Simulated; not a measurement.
# Pd2Se2, PBE: a self-consistent calculation at fixed positions

Program: an electronic-structure code (development build), plane waves with its own PAW datasets. The cell is a known structure type with other elements put in, at an estimated volume. It was generated, and needn't be a real material.

## Input

Lengths are in Å, energies in eV and positions fractional. Keys for the starting density, mixing and convergence are left out.

```yaml
crystal:
  lattice:
    - [5.6052205, 2.80261025, 2.80261025]
    - [2.80261025, 5.6052205, 2.80261025]
    - [2.80261025, 2.80261025, 5.6052205]
  atoms:
    - { symbol: Pd, position: [0.0, 0.0, 0.0], spin: 2.0 }
    - { symbol: Pd, position: [0.5, 0.5, 0.5], spin: 2.0 }
    - { symbol: Se, position: [0.25, 0.25, 0.25] }
    - { symbol: Se, position: [0.75, 0.75, 0.75] }
kpoints:
  mp_grid: { grid: [5, 5, 5], shift: [0.5, 0.5, 0.5] }
magnetization:
  spin_polarized: true
scf:
  occupations: { method: fermi_dirac, width: 0.0124 }
hamiltonian:
  pseudopotentials: { kind: paw }
  xc: pbe
basis:
  ecutwfc: 420
```

## Result

- Free energy: -24884.0080 eV per cell, -6221.0020 eV per atom (its zero depends on the PAW datasets)
- Energy extrapolated to zero smearing: -24884.0070 eV per cell
- Valence electrons: 68
- k-points at the start of the run: 19
- Spin: collinear, with every site's spin moment under 0.01 μB

Electrons near each atom are the smooth valence density's integral over a sphere (radii in Å: Pd 1.40, Se 1.40). The spheres may overlap, only waves up to 11 Å⁻¹ are summed, and the values aren't ionic charges.

| Atom | Electrons |
|---|---|
| Pd 1 | 17.00 |
| Pd 2 | 17.00 |
| Se 3 | 14.77 |
| Se 4 | 14.77 |

Long-wave Fourier components of the smooth valence density, as the integral over the cell of the density times exp(-iG·r), in electrons:

| h k l | d, Å | Re | Im |
|---|---|---|---|
| 2 2 2 | 3.236 | 1.95 | 0.00 |
| 0 1 1 | 3.236 | 1.93 | 0.00 |
| 1 0 1 | 3.236 | 1.93 | 0.00 |
| 1 1 0 | 3.236 | 1.93 | 0.00 |
| 1 1 2 | 2.803 | 42.5 | 0.00 |
| 1 2 1 | 2.803 | 42.5 | 0.00 |
| 2 1 1 | 2.803 | 42.5 | 0.00 |
| 1 -1 0 | 1.982 | 30.1 | 0.00 |
| 2 3 3 | 1.982 | 30.0 | 0.00 |
| 3 3 2 | 1.982 | 30.0 | 0.00 |
| 0 1 -1 | 1.982 | 30.1 | 0.00 |
| 1 0 -1 | 1.982 | 30.1 | 0.00 |
| 3 2 3 | 1.982 | 30.0 | 0.00 |
| 1 3 2 | 1.690 | -1.90 | 0.00 |

This state isn't known to be the ground state.
